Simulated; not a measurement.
# Ga12Fe4, a composed functional: a self-consistent calculation at fixed positions

Program: an electronic-structure code (development build), plane waves with its own PAW datasets. The cell is strained, with displaced atoms. It was generated, and needn't be a real material.

## Input

Lengths are in Å, energies in eV and positions fractional. Keys for the starting density, mixing and convergence are left out.

```yaml
crystal:
  lattice:
    - [6.270128, -0.044688, 0.021629]
    - [-0.044688, 6.393615, 0.090104]
    - [0.022735, 0.094709, 6.631116]
  atoms:
    - { symbol: Ga, position: [0.018495, 0.486548, 0.974141] }
    - { symbol: Ga, position: [0.004911, 0.489414, 0.516086] }
    - { symbol: Ga, position: [0.509538, 0.01388, 0.476778] }
    - { symbol: Ga, position: [0.519773, 0.987344, 0.963917] }
    - { symbol: Fe, position: [0.39172, 0.329635, 0.958703] }
    - { symbol: Fe, position: [0.152172, 0.8686, 0.465861] }
    - { symbol: Fe, position: [0.665786, 0.655101, 0.005042] }
    - { symbol: Fe, position: [0.85229, 0.138265, 0.520879] }
    - { symbol: Ga, position: [0.136791, 0.133151, 0.253659] }
    - { symbol: Ga, position: [0.332115, 0.640452, 0.769859] }
    - { symbol: Ga, position: [0.848481, 0.839281, 0.272536] }
    - { symbol: Ga, position: [0.673158, 0.378676, 0.773588] }
    - { symbol: Ga, position: [0.653736, 0.339089, 0.225506] }
    - { symbol: Ga, position: [0.853029, 0.851246, 0.757766] }
    - { symbol: Ga, position: [0.31908, 0.671154, 0.245956] }
    - { symbol: Ga, position: [0.151471, 0.155735, 0.741745] }
kpoints:
  mp_grid: { grid: [3, 3, 3], shift: [0.5, 0.0, 0.5] }
magnetization:
  spin_polarized: false
scf:
  occupations: { method: fermi_dirac, width: 0.0134 }
  lower_state_search: "off"
hamiltonian:
  pseudopotentials: { kind: paw }
  xc: { exchange: rpbe, correlation: lyp }
basis:
  ecutwfc: 420
```

## Result

- Free energy: -63407.1067 eV per cell, -3962.9442 eV per atom (its zero depends on the PAW datasets)
- Energy extrapolated to zero smearing: -63407.1067 eV per cell
- Valence electrons: 220
- k-points at the start of the run: 14
- Spin: not polarised

Electrons near each atom are the smooth valence density's integral over a sphere (radii in Å: Ga 1.40, Fe 1.40). The spheres may overlap, only waves up to 11 Å⁻¹ are summed, and the values aren't ionic charges.

| Atom | Electrons |
|---|---|
| Ga 1 | 12.12 |
| Ga 2 | 12.06 |
| Ga 3 | 12.10 |
| Ga 4 | 12.17 |
| Fe 5 | 16.20 |
| Fe 6 | 16.29 |
| Fe 7 | 16.15 |
| Fe 8 | 16.16 |
| Ga 9 | 12.24 |
| Ga 10 | 12.12 |
| Ga 11 | 12.19 |
| Ga 12 | 12.40 |
| Ga 13 | 12.05 |
| Ga 14 | 12.21 |
| Ga 15 | 12.04 |
| Ga 16 | 12.18 |

Long-wave Fourier components of the smooth valence density, as its integral over the cell times exp(-iG·r), in electrons:

| h k l | d, Å | Re | Im |
|---|---|---|---|
| 0 0 1 | 6.629 | 3.05 | 6.21 |
| 0 1 0 | 6.391 | 4.08 | -0.77 |
| 1 0 0 | 6.269 | 3.93 | 3.35 |
| 0 1 1 | 4.668 | -28.6 | -8.19 |
| 1 0 1 | 4.571 | -38.5 | 3.23 |
| 1 0 -1 | 4.539 | -35.1 | 5.87 |
| 0 1 -1 | 4.537 | -44.0 | 8.91 |
| 1 -1 0 | 4.508 | 3.26 | -3.44 |
| 1 1 0 | 4.444 | 5.87 | 1.24 |
| 1 -1 -1 | 3.754 | 33.2 | -7.13 |
| 1 1 1 | 3.735 | -30.5 | -6.05 |
| 1 -1 1 | 3.702 | 21.3 | -0.69 |
| 1 1 -1 | 3.650 | -25.2 | 7.77 |
| 0 0 2 | 3.314 | 6.73 | 20.2 |

This state isn't known to be the ground state.
